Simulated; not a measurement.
# Cd8Au8, PBE: a self-consistent calculation at fixed positions

Program: an electronic-structure code (development build), plane waves with its own PAW datasets. The cell is disordered. It was generated, and needn't be a real material.

## Input

Lengths are in Å, energies in eV and positions fractional. Keys for the starting density, mixing and convergence are left out.

```yaml
crystal:
  lattice:
    - [7.870951, 0.753855, 1.235838]
    - [0.826127, 7.191015, -0.563498]
    - [0.186896, -0.173451, 5.415737]
  atoms:
    - { symbol: Cd, position: [0.440136, 0.459368, 0.298006] }
    - { symbol: Cd, position: [0.809197, 0.744981, 0.611274] }
    - { symbol: Cd, position: [0.328369, 0.2627, 0.927584] }
    - { symbol: Cd, position: [0.498971, 0.886969, 0.11643] }
    - { symbol: Cd, position: [0.058008, 0.46099, 0.304149] }
    - { symbol: Cd, position: [0.277263, 0.177229, 0.448759] }
    - { symbol: Cd, position: [0.994891, 0.340474, 0.834336] }
    - { symbol: Cd, position: [0.165246, 0.973973, 0.819758] }
    - { symbol: Au, position: [0.771357, 0.32217, 0.323405] }
    - { symbol: Au, position: [0.177396, 0.602285, 0.7011] }
    - { symbol: Au, position: [0.623836, 0.092425, 0.593263] }
    - { symbol: Au, position: [0.811641, 0.670913, 0.111936] }
    - { symbol: Au, position: [0.216061, 0.735471, 0.157282] }
    - { symbol: Au, position: [0.651249, 0.435498, 0.839991] }
    - { symbol: Au, position: [0.472704, 0.722415, 0.661996] }
    - { symbol: Au, position: [0.790387, 0.0204, 0.994255] }
kpoints:
  mp_grid: { grid: [3, 3, 4], shift: [0.0, 0.0, 0.5] }
magnetization:
  spin_polarized: false
scf:
  occupations: { method: fermi_dirac }
  lower_state_search: "off"
hamiltonian:
  pseudopotentials: { kind: paw }
  xc: pbe
basis:
  ecutwfc: 420
```

## Result

- Free energy: -171227.0905 eV per cell, -10701.6932 eV per atom (its zero depends on the PAW datasets)
- Energy extrapolated to zero smearing: -171227.0061 eV per cell
- Valence electrons: 312
- k-points at the start of the run: 18
- Spin: not polarised

Electrons near each atom are the smooth valence density's integral over a sphere (radii in Å: Cd 1.40, Au 1.40). The spheres may overlap, only waves up to 11 Å⁻¹ are summed, and the values aren't ionic charges.

| Atom | Electrons |
|---|---|
| Cd 1 | 19.03 |
| Cd 2 | 18.94 |
| Cd 3 | 18.99 |
| Cd 4 | 18.91 |
| Cd 5 | 19.12 |
| Cd 6 | 18.96 |
| Cd 7 | 19.02 |
| Cd 8 | 18.95 |
| Au 9 | 17.98 |
| Au 10 | 18.05 |
| Au 11 | 17.90 |
| Au 12 | 18.01 |
| Au 13 | 17.94 |
| Au 14 | 17.96 |
| Au 15 | 18.02 |
| Au 16 | 17.94 |

Long-wave Fourier components of the smooth valence density, as its integral over the cell times exp(-iG·r), in electrons:

| h k l | d, Å | Re | Im |
|---|---|---|---|
| 1 0 0 | 7.676 | -10.8 | -5.13 |
| 0 1 0 | 7.047 | -25.8 | -0.33 |
| 1 1 0 | 5.866 | -24.3 | 0.26 |
| 0 0 1 | 5.271 | 15.8 | 13.3 |
| 1 0 1 | 4.847 | 10.5 | 8.78 |
| 1 -1 0 | 4.706 | -12.8 | 4.58 |
| 0 1 -1 | 4.552 | 14.5 | -12.5 |
| 1 1 1 | 3.999 | 18.4 | -5.23 |
| 1 -1 1 | 3.988 | 4.28 | 14.9 |
| 1 0 -1 | 3.972 | 7.83 | -4.35 |
| 0 1 1 | 3.952 | 10.6 | 25.2 |
| 1 1 -1 | 3.846 | -0.38 | -14.5 |
| 2 0 0 | 3.838 | -36.4 | -2.60 |
| 2 1 0 | 3.729 | -21.9 | -1.33 |

This state isn't known to be the ground state.
